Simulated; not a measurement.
# Bi3BrPr2Au2, r2SCAN: a self-consistent calculation at fixed positions

Program: an electronic-structure code (development build), plane waves with its own PAW datasets. The cell is a crystal's, with a point defect. It was generated, and needn't be a real material.

## Input

Lengths are in Å, energies in eV and positions fractional. Keys for the starting density, mixing and convergence are left out.

```yaml
crystal:
  lattice:
    - [4.700213, -0.035611, 0.058787]
    - [-0.035611, 4.660926, -0.03096]
    - [0.125478, -0.066082, 10.173759]
  atoms:
    - { symbol: Bi, position: [0.281945, 0.277903, 0.83075] }
    - { symbol: Br, position: [0.673892, 0.727853, 0.193864] }
    - { symbol: Pr, position: [0.718962, 0.744754, 0.757545] }
    - { symbol: Pr, position: [0.310288, 0.20557, 0.216861] }
    - { symbol: Bi, position: [0.704209, 0.339195, 0.494135] }
    - { symbol: Bi, position: [0.262082, 0.777394, 0.49196] }
    - { symbol: Au, position: [0.731622, 0.212366, 0.021525] }
    - { symbol: Au, position: [0.275244, 0.757377, 0.004988] }
kpoints:
  mp_grid: { grid: [4, 4, 2], shift: [0.5, 0.5, 0.5] }
magnetization:
  spin_polarized: false
scf:
  occupations: { method: fermi_dirac, width: 0.024 }
  lower_state_search: standard
hamiltonian:
  pseudopotentials: { kind: paw }
  xc: r2scan
basis:
  ecutwfc: 500
```

## Result

- Free energy: -80251.3995 eV per cell, -10031.4249 eV per atom (its zero depends on the PAW datasets)
- Energy extrapolated to zero smearing: -80251.3662 eV per cell
- Valence electrons: 116
- k-points at the start of the run: 16
- Spin: not polarised

Electrons near each atom are the smooth valence density's integral over a sphere (radii in Å: Bi 1.40, Br 1.40, Pr 1.40, Au 1.40). The spheres may overlap, only waves up to 11 Å⁻¹ are summed, and the values aren't ionic charges.

| Atom | Electrons |
|---|---|
| Bi 1 | 12.95 |
| Br 2 | 6.21 |
| Pr 3 | 10.36 |
| Pr 4 | 10.44 |
| Bi 5 | 12.89 |
| Bi 6 | 12.89 |
| Au 7 | 17.91 |
| Au 8 | 17.91 |

Long-wave Fourier components of the smooth valence density, as its integral over the cell times exp(-iG·r), in electrons:

| h k l | d, Å | Re | Im |
|---|---|---|---|
| 0 0 1 | 10.171 | 20.1 | 2.23 |
| 0 0 2 | 5.085 | 26.8 | 0.48 |
| 1 0 0 | 4.699 | -17.8 | -6.59 |
| 0 1 0 | 4.660 | -0.22 | -3.97 |
| 1 0 1 | 4.306 | -3.81 | -2.59 |
| 0 1 -1 | 4.257 | 11.0 | -1.83 |
| 1 0 -1 | 4.226 | -1.55 | -6.45 |
| 0 1 1 | 4.216 | 3.60 | -9.65 |
| 1 0 2 | 3.494 | 8.66 | 1.42 |
| 0 1 -2 | 3.458 | -3.60 | 6.12 |
| 0 1 2 | 3.414 | 3.72 | 0.46 |
| 1 0 -2 | 3.409 | -10.2 | 0.08 |
| 0 0 3 | 3.390 | -9.45 | -8.70 |
| 1 -1 0 | 3.334 | -16.8 | -6.60 |

This state isn't known to be the ground state.
